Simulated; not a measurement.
# HoOs2Ge2CuPO4, a composed functional: a self-consistent calculation at fixed positions

Program: an electronic-structure code (development build), plane waves with its own PAW datasets. The cell is a stack of two films. It was generated, and needn't be a real material.

## Input

Lengths are in Å, energies in eV and positions fractional. Keys for the starting density, mixing and convergence are left out.

```yaml
crystal:
  lattice:
    - [5.280201, -0.136848, -0.090008]
    - [2.025403, -4.085195, 0.09046]
    - [-0.13916, -0.247638, 8.140499]
  atoms:
    - { symbol: Ho, position: [0.754068, 0.891133, 0.072791] }
    - { symbol: Os, position: [0.510206, 0.032394, 0.456886] }
    - { symbol: Os, position: [0.325331, 0.65506, 0.188756] }
    - { symbol: Ge, position: [0.148845, 0.195101, 0.244892] }
    - { symbol: Ge, position: [0.694414, 0.430944, 0.365402] }
    - { symbol: Cu, position: [0.642769, 0.132062, 0.78192] }
    - { symbol: P, position: [0.952797, 0.493607, 0.654207] }
    - { symbol: O, position: [0.067838, 0.063686, 0.714095] }
    - { symbol: O, position: [0.396251, 0.404931, 0.595454] }
    - { symbol: O, position: [0.396437, 0.382865, 0.943741] }
    - { symbol: O, position: [0.742481, 0.650618, 0.807971] }
kpoints:
  mp_grid: { grid: [4, 5, 3], shift: [0.5, 0.5, 0.5] }
magnetization:
  spin_polarized: false
scf:
  occupations: { method: fermi_dirac }
  lower_state_search: "off"
hamiltonian:
  pseudopotentials: { kind: paw }
  xc: { exchange: { rpw86: 0.2, pbe: 0.8 }, correlation: pbe }
total_charge: 1
basis:
  ecutwfc: 420
```

## Result

- Free energy: -52398.3473 eV per cell, -4763.4861 eV per atom (its zero depends on the PAW datasets)
- Energy extrapolated to zero smearing: -52397.9128 eV per cell
- Valence electrons: 128
- k-points at the start of the run: 30
- Spin: not polarised

Electrons near each atom are the smooth valence density's integral over a sphere (radii in Å: Ho 1.40, Os 1.40, Ge 1.40, Cu 1.40, P 1.39, O 0.95). The spheres may overlap, only waves up to 11 Å⁻¹ are summed, and the values aren't ionic charges.

| Atom | Electrons |
|---|---|
| Ho 1 | 18.96 |
| Os 2 | 14.83 |
| Os 3 | 14.98 |
| Ge 4 | 13.48 |
| Ge 5 | 13.47 |
| Cu 6 | 18.99 |
| P 7 | 5.30 |
| O 8 | 5.49 |
| O 9 | 5.56 |
| O 10 | 5.48 |
| O 11 | 5.71 |

Long-wave Fourier components of the smooth valence density, as its integral over the cell times exp(-iG·r), in electrons:

| h k l | d, Å | Re | Im |
|---|---|---|---|
| 0 0 1 | 8.125 | 3.20 | -11.4 |
| 1 0 0 | 4.664 | -26.0 | 18.7 |
| 1 1 0 | 4.161 | -5.75 | 18.0 |
| 1 0 -1 | 4.151 | 23.4 | 9.64 |
| 0 0 2 | 4.063 | -19.8 | -0.59 |
| 0 1 0 | 4.026 | 12.9 | -13.8 |
| 1 0 1 | 3.946 | -9.13 | 3.29 |
| 1 1 1 | 3.722 | -20.0 | 16.0 |
| 0 1 1 | 3.700 | 16.8 | 23.3 |
| 1 1 -1 | 3.686 | 19.1 | 18.4 |
| 0 1 -1 | 3.521 | -4.51 | 7.18 |
| 1 0 -2 | 3.156 | 3.69 | 18.6 |
| 1 0 2 | 2.978 | -22.2 | -5.66 |
| 0 1 2 | 2.953 | 18.3 | 7.13 |

This state isn't known to be the ground state.
